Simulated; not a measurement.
# Y3Ga3H3, a composed functional: a self-consistent calculation at fixed positions

Program: an electronic-structure code (development build), plane waves with its own PAW datasets. The cell is a known structure type with other elements put in, at an estimated volume. It was generated, and needn't be a real material.

## Input

Lengths are in Å, energies in eV and positions fractional. Keys for the starting density, mixing and convergence are left out.

```yaml
crystal:
  lattice:
    - [3.454905, 5.984069, 0.0]
    - [-3.454905, 5.984069, 0.0]
    - [0.0, 0.0, 4.202123]
  atoms:
    - { symbol: "Y", position: [0.57308, 0.42692, 0.5] }
    - { symbol: "Y", position: [0.42692, 0.0, 0.5] }
    - { symbol: "Y", position: [0.0, 0.57308, 0.5] }
    - { symbol: Ga, position: [0.3333, 0.3334, 0.0] }
    - { symbol: Ga, position: [0.6667, 0.6666, 0.0] }
    - { symbol: Ga, position: [0.0, 0.0, 0.5] }
    - { symbol: H, position: [0.2443, 0.7557, 0.0] }
    - { symbol: H, position: [0.7557, 0.0, 0.0] }
    - { symbol: H, position: [0.0, 0.2443, 0.0] }
kpoints:
  mp_grid: { grid: [3, 3, 4], shift: [0.0, 0.0, 0.0] }
magnetization:
  spin_polarized: false
scf:
  occupations: { method: fermi_dirac }
  lower_state_search: "off"
hamiltonian:
  pseudopotentials: { kind: paw }
  xc: { exchange: r2scan, correlation: pbesol }
basis:
  ecutwfc: 500
```

## Result

- Free energy: -23031.8901 eV per cell, -2559.0989 eV per atom (its zero depends on the PAW datasets)
- Energy extrapolated to zero smearing: -23031.7995 eV per cell
- Valence electrons: 75
- k-points at the start of the run: 12
- Spin: not polarised

Electrons near each atom are the smooth valence density's integral over a sphere (radii in Å: Y 1.40, Ga 1.40, H 0.66). The spheres may overlap, only waves up to 11 Å⁻¹ are summed, and the values aren't ionic charges.

| Atom | Electrons |
|---|---|
| Y 1 | 8.81 |
| Y 2 | 8.80 |
| Y 3 | 8.81 |
| Ga 4 | 12.11 |
| Ga 5 | 12.11 |
| Ga 6 | 11.82 |
| H 7 | 0.48 |
| H 8 | 0.48 |
| H 9 | 0.48 |

Long-wave Fourier components of the smooth valence density, as its integral over the cell times exp(-iG·r), in electrons:

| h k l | d, Å | Re | Im |
|---|---|---|---|
| 0 1 0 | 5.984 | -6.02 | 0.00 |
| 1 1 0 | 5.984 | -6.01 | 0.00 |
| 1 0 0 | 5.984 | -6.01 | 0.00 |
| 0 0 1 | 4.202 | -8.23 | 0.00 |
| 1 2 0 | 3.455 | 21.8 | -8.69 |
| 1 -1 0 | 3.455 | 21.8 | -8.69 |
| 2 1 0 | 3.455 | 21.8 | 8.69 |
| 0 1 1 | 3.439 | -14.0 | 0.00 |
| 0 1 -1 | 3.439 | -14.0 | 0.00 |
| 1 0 1 | 3.439 | -14.0 | 0.00 |
| 1 0 -1 | 3.439 | -14.0 | 0.00 |
| 1 1 1 | 3.439 | -14.0 | 0.00 |
| 1 1 -1 | 3.439 | -14.0 | 0.00 |
| 0 2 0 | 2.992 | 10.6 | 0.00 |

This state isn't known to be the ground state.
